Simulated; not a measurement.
# PrAs, PBE: a self-consistent calculation at fixed positions

Program: an electronic-structure code (development build), plane waves with its own PAW datasets. The cell matches entry 9008698 of the Crystallography Open Database, at 0.986 times its volume per atom.

## Input

Lengths are in Å, energies in eV and positions fractional. Keys for the starting density, mixing and convergence are left out.

```yaml
crystal:
  lattice:
    - [0.0, 2.984749, 2.984749]
    - [2.984749, 0.0, 2.984749]
    - [2.984749, 2.984749, 0.0]
  atoms:
    - { symbol: Pr, position: [0.0, 0.0, 0.0] }
    - { symbol: As, position: [0.5, 0.5, 0.5] }
kpoints:
  mp_grid: { grid: [5, 5, 5], shift: [0.0, 0.0, 0.0] }
magnetization:
  spin_polarized: false
scf:
  occupations: { method: fermi_dirac }
  lower_state_search: "off"
hamiltonian:
  pseudopotentials: { kind: paw }
  xc: pbe
basis:
  ecutwfc: 420
```

## Result

- Free energy: -11793.1244 eV per cell, -5896.5622 eV per atom (its zero depends on the PAW datasets)
- Energy extrapolated to zero smearing: -11792.9001 eV per cell
- Valence electrons: 28
- k-points at the start of the run: 10
- Spin: not polarised

Electrons near each atom are the smooth valence density's integral over a sphere (radii in Å: Pr 1.40, As 1.40). The spheres may overlap, only waves up to 11 Å⁻¹ are summed, and the values aren't ionic charges.

| Atom | Electrons |
|---|---|
| Pr 1 | 10.39 |
| As 2 | 14.21 |

Long-wave Fourier components of the smooth valence density, as its integral over the cell times exp(-iG·r), in electrons:

| h k l | d, Å | Re | Im |
|---|---|---|---|
| 0 0 1 | 3.446 | -4.37 | 0.00 |
| 0 1 0 | 3.446 | -4.37 | 0.00 |
| 1 0 0 | 3.446 | -4.37 | 0.00 |
| 1 1 1 | 3.446 | -4.37 | 0.00 |
| 0 1 1 | 2.985 | 15.6 | 0.00 |
| 1 0 1 | 2.985 | 15.6 | 0.00 |
| 1 1 0 | 2.985 | 15.6 | 0.00 |
| 1 2 1 | 2.111 | 10.3 | 0.00 |
| 2 1 1 | 2.111 | 10.3 | 0.00 |
| 0 1 -1 | 2.111 | 10.3 | 0.00 |
| 1 0 -1 | 2.111 | 10.3 | 0.00 |
| 1 1 2 | 2.111 | 10.3 | 0.00 |
| 1 -1 0 | 2.111 | 10.3 | 0.00 |
| 0 1 2 | 1.800 | -4.63 | 0.00 |

This state isn't known to be the ground state.
